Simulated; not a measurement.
# Cs2Ni2Br6, PBEsol: a self-consistent calculation at fixed positions

Program: an electronic-structure code (development build), plane waves with its own PAW datasets. The cell is a known structure type with other elements put in, then strained and with its atoms displaced. It was generated, and needn't be a real material.

## Input

Lengths are in Å, energies in eV and positions fractional. Keys for the starting density, mixing and convergence are left out.

```yaml
crystal:
  lattice:
    - [7.371764, -0.142835, 0.035462]
    - [-3.80958, 6.332185, -0.06549]
    - [0.029394, -0.045712, 6.041954]
  atoms:
    - { symbol: Cs, position: [0.322986, 0.665896, 0.754368] }
    - { symbol: Cs, position: [0.672092, 0.332546, 0.26132] }
    - { symbol: Ni, position: [0.992521, 0.997961, 0.003166] }
    - { symbol: Ni, position: [0.008978, 0.005184, 0.503376] }
    - { symbol: Br, position: [0.148504, 0.302703, 0.244313] }
    - { symbol: Br, position: [0.851049, 0.151613, 0.750626] }
    - { symbol: Br, position: [0.697305, 0.855022, 0.251363] }
    - { symbol: Br, position: [0.855664, 0.700351, 0.756034] }
    - { symbol: Br, position: [0.151999, 0.838367, 0.248515] }
    - { symbol: Br, position: [0.30418, 0.15968, 0.741598] }
kpoints:
  mp_grid: { grid: [3, 3, 3], shift: [0.5, 0.0, 0.5] }
magnetization:
  spin_polarized: false
scf:
  occupations: { method: fermi_dirac }
  lower_state_search: "off"
hamiltonian:
  pseudopotentials: { kind: paw }
  xc: pbesol
basis:
  ecutwfc: 420
```

## Result

- Free energy: -39209.0262 eV per cell, -3920.9026 eV per atom (its zero depends on the PAW datasets)
- Energy extrapolated to zero smearing: -39208.8368 eV per cell
- Valence electrons: 96
- k-points at the start of the run: 14
- Spin: not polarised

Electrons near each atom are the smooth valence density's integral over a sphere (radii in Å: Cs 1.40, Ni 1.38, Br 1.40). The spheres may overlap, only waves up to 11 Å⁻¹ are summed, and the values aren't ionic charges.

| Atom | Electrons |
|---|---|
| Cs 1 | 6.67 |
| Cs 2 | 6.68 |
| Ni 3 | 17.71 |
| Ni 4 | 17.69 |
| Br 5 | 6.15 |
| Br 6 | 6.15 |
| Br 7 | 6.15 |
| Br 8 | 6.15 |
| Br 9 | 6.12 |
| Br 10 | 6.16 |

Long-wave Fourier components of the smooth valence density, as the integral over the cell of the density times exp(-iG·r), in electrons:

| h k l | d, Å | Re | Im |
|---|---|---|---|
| 1 -1 0 | 6.460 | 35.3 | 0.52 |
| 0 1 0 | 6.257 | 35.9 | -0.42 |
| 1 0 0 | 6.243 | 37.0 | -0.40 |
| 0 0 1 | 6.041 | -0.14 | 0.02 |
| 1 -1 1 | 4.447 | -2.10 | 2.05 |
| 0 1 -1 | 4.379 | 2.27 | 1.42 |
| 1 -1 -1 | 4.378 | 2.28 | 0.90 |
| 1 0 1 | 4.342 | 3.47 | 1.61 |
| 1 0 -1 | 4.341 | -2.55 | 1.05 |
| 0 1 1 | 4.314 | -2.47 | 1.29 |
| 1 -2 0 | 3.692 | 30.3 | 1.68 |
| 2 -1 0 | 3.684 | 30.3 | 0.22 |
| 1 1 0 | 3.571 | 30.1 | 0.43 |
| 2 -2 0 | 3.230 | 15.8 | 0.49 |

This state isn't known to be the ground state. Spin polarisation was switched off, and a magnetic state may lie much lower.
